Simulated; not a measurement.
# Tl4Cl4, PBE: a self-consistent calculation at fixed positions

Program: an electronic-structure code (development build), plane waves with its own PAW datasets. The cell is strained, with displaced atoms. It was generated, and needn't be a real material.

## Input

Lengths are in Å, energies in eV and positions fractional. Keys for the starting density, mixing and convergence are left out.

```yaml
crystal:
  lattice:
    - [3.836197, 4.003763, -3.908459]
    - [-3.744073, 3.767644, 3.764463]
    - [3.856255, -0.025936, 3.902581]
  atoms:
    - { symbol: Tl, position: [0.042698, 0.015345, 0.073756] }
    - { symbol: Tl, position: [0.474956, 0.481644, 0.991605] }
    - { symbol: Tl, position: [0.734737, 0.250985, 0.501741] }
    - { symbol: Tl, position: [0.230472, 0.769242, 0.485402] }
    - { symbol: Cl, position: [0.342594, 0.255482, 0.532139] }
    - { symbol: Cl, position: [0.808114, 0.794488, 0.544429] }
    - { symbol: Cl, position: [0.491075, 0.006879, 0.967653] }
    - { symbol: Cl, position: [0.951306, 0.531254, 0.014905] }
kpoints:
  mp_grid: { grid: [3, 3, 4], shift: [0.5, 0.0, 0.0] }
magnetization:
  spin_polarized: false
scf:
  occupations: { method: fermi_dirac }
  lower_state_search: "off"
hamiltonian:
  pseudopotentials: { kind: paw }
  xc: pbe
basis:
  ecutwfc: 420
```

## Result

- Free energy: -50101.6977 eV per cell, -6262.7122 eV per atom (its zero depends on the PAW datasets)
- Energy extrapolated to zero smearing: -50101.6977 eV per cell
- Valence electrons: 80
- k-points at the start of the run: 19
- Spin: not polarised

Electrons near each atom are the smooth valence density's integral over a sphere (radii in Å: Tl 1.40, Cl 1.28). The spheres may overlap, only waves up to 11 Å⁻¹ are summed, and the values aren't ionic charges.

| Atom | Electrons |
|---|---|
| Tl 1 | 11.14 |
| Tl 2 | 11.14 |
| Tl 3 | 11.17 |
| Tl 4 | 11.14 |
| Cl 5 | 6.22 |
| Cl 6 | 6.17 |
| Cl 7 | 6.17 |
| Cl 8 | 6.16 |

Long-wave Fourier components of the smooth valence density, as its integral over the cell times exp(-iG·r), in electrons:

| h k l | d, Å | Re | Im |
|---|---|---|---|
| 1 0 0 | 6.434 | -1.38 | -2.43 |
| 0 1 0 | 6.175 | 2.82 | -1.66 |
| 0 0 1 | 5.486 | -0.85 | -1.59 |
| 1 -1 0 | 5.389 | 0.02 | -11.6 |
| 1 0 -1 | 4.205 | 1.62 | 3.12 |
| 1 0 1 | 4.145 | -2.74 | -8.82 |
| 0 1 -1 | 4.102 | -3.44 | 2.04 |
| 0 1 1 | 4.100 | -2.67 | -3.41 |
| 1 1 0 | 3.883 | 16.5 | 4.97 |
| 1 -1 -1 | 3.867 | 16.3 | 3.16 |
| 1 -1 1 | 3.822 | 15.4 | 0.89 |
| 2 -1 0 | 3.316 | -2.51 | -5.51 |
| 2 0 0 | 3.217 | 1.57 | 4.26 |
| 1 -2 0 | 3.208 | -0.05 | 1.05 |

This state isn't known to be the ground state.
